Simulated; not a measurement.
# Cr2F10Ca2, a composed functional: a self-consistent calculation at fixed positions

Program: an electronic-structure code (development build), plane waves with its own PAW datasets. The cell is strained, with displaced atoms. It was generated, and needn't be a real material.

## Input

Lengths are in Å, energies in eV and positions fractional. Keys for the starting density, mixing and convergence are left out.

```yaml
crystal:
  lattice:
    - [4.529768, 3.421179, 0.113418]
    - [4.385761, -3.220811, 0.091134]
    - [3.097883, 0.04974, -6.253762]
  atoms:
    - { symbol: Cr, position: [0.990221, 0.018434, 0.970275] }
    - { symbol: Cr, position: [0.026637, 0.998545, 0.501279] }
    - { symbol: F, position: [0.736896, 0.802202, 0.095896] }
    - { symbol: F, position: [0.210179, 0.256391, 0.371533] }
    - { symbol: F, position: [0.232678, 0.203221, 0.863161] }
    - { symbol: F, position: [0.795784, 0.758904, 0.623939] }
    - { symbol: Ca, position: [0.528571, 0.484764, 0.747846] }
    - { symbol: Ca, position: [0.48137, 0.521853, 0.256979] }
    - { symbol: F, position: [0.727685, 0.293721, 0.028834] }
    - { symbol: F, position: [0.708266, 0.285642, 0.462943] }
    - { symbol: F, position: [0.303252, 0.70765, 0.962072] }
    - { symbol: F, position: [0.289239, 0.738896, 0.523192] }
    - { symbol: F, position: [0.901622, 0.090037, 0.745294] }
    - { symbol: F, position: [0.088569, 0.946487, 0.245547] }
kpoints:
  mp_grid: { grid: [4, 4, 3], shift: [0.5, 0.0, 0.5] }
magnetization:
  spin_polarized: false
scf:
  occupations: { method: fermi_dirac }
  lower_state_search: "off"
hamiltonian:
  pseudopotentials: { kind: paw }
  xc: { exchange: rpw86, correlation: pbe }
basis:
  ecutwfc: 420
```

## Result

- Free energy: -18637.9687 eV per cell, -1331.2835 eV per atom (its zero depends on the PAW datasets)
- Energy extrapolated to zero smearing: -18637.6718 eV per cell
- Valence electrons: 118
- k-points at the start of the run: 24
- Spin: not polarised

Electrons near each atom are the smooth valence density's integral over a sphere (radii in Å: Cr 1.40, F 0.96, Ca 1.40). The spheres may overlap, only waves up to 11 Å⁻¹ are summed, and the values aren't ionic charges.

| Atom | Electrons |
|---|---|
| Cr 1 | 15.14 |
| Cr 2 | 15.37 |
| F 3 | 6.73 |
| F 4 | 6.77 |
| F 5 | 6.77 |
| F 6 | 6.73 |
| Ca 7 | 8.63 |
| Ca 8 | 8.71 |
| F 9 | 6.78 |
| F 10 | 6.75 |
| F 11 | 6.74 |
| F 12 | 6.81 |
| F 13 | 6.90 |
| F 14 | 6.77 |

Long-wave Fourier components of the smooth valence density, as its integral over the cell times exp(-iG·r), in electrons:

| h k l | d, Å | Re | Im |
|---|---|---|---|
| 0 0 1 | 6.323 | -0.22 | 3.26 |
| 1 0 0 | 5.237 | 16.1 | -0.13 |
| 0 1 0 | 5.024 | 18.2 | -2.09 |
| 1 0 1 | 4.706 | -6.57 | 6.62 |
| 0 1 1 | 4.574 | 2.89 | 1.71 |
| 1 1 1 | 4.335 | -1.47 | 1.10 |
| 1 1 0 | 4.037 | 48.0 | -6.24 |
| 1 0 -1 | 3.586 | 2.62 | 0.97 |
| 0 1 -1 | 3.503 | 0.11 | -2.60 |
| 1 -1 0 | 3.318 | 38.2 | 2.31 |
| 1 1 2 | 3.243 | 21.5 | 3.12 |
| 0 0 2 | 3.162 | 17.2 | 4.84 |
| 1 0 2 | 3.103 | 36.7 | 4.01 |
| 0 1 2 | 3.071 | 36.9 | 4.30 |

This state isn't known to be the ground state.
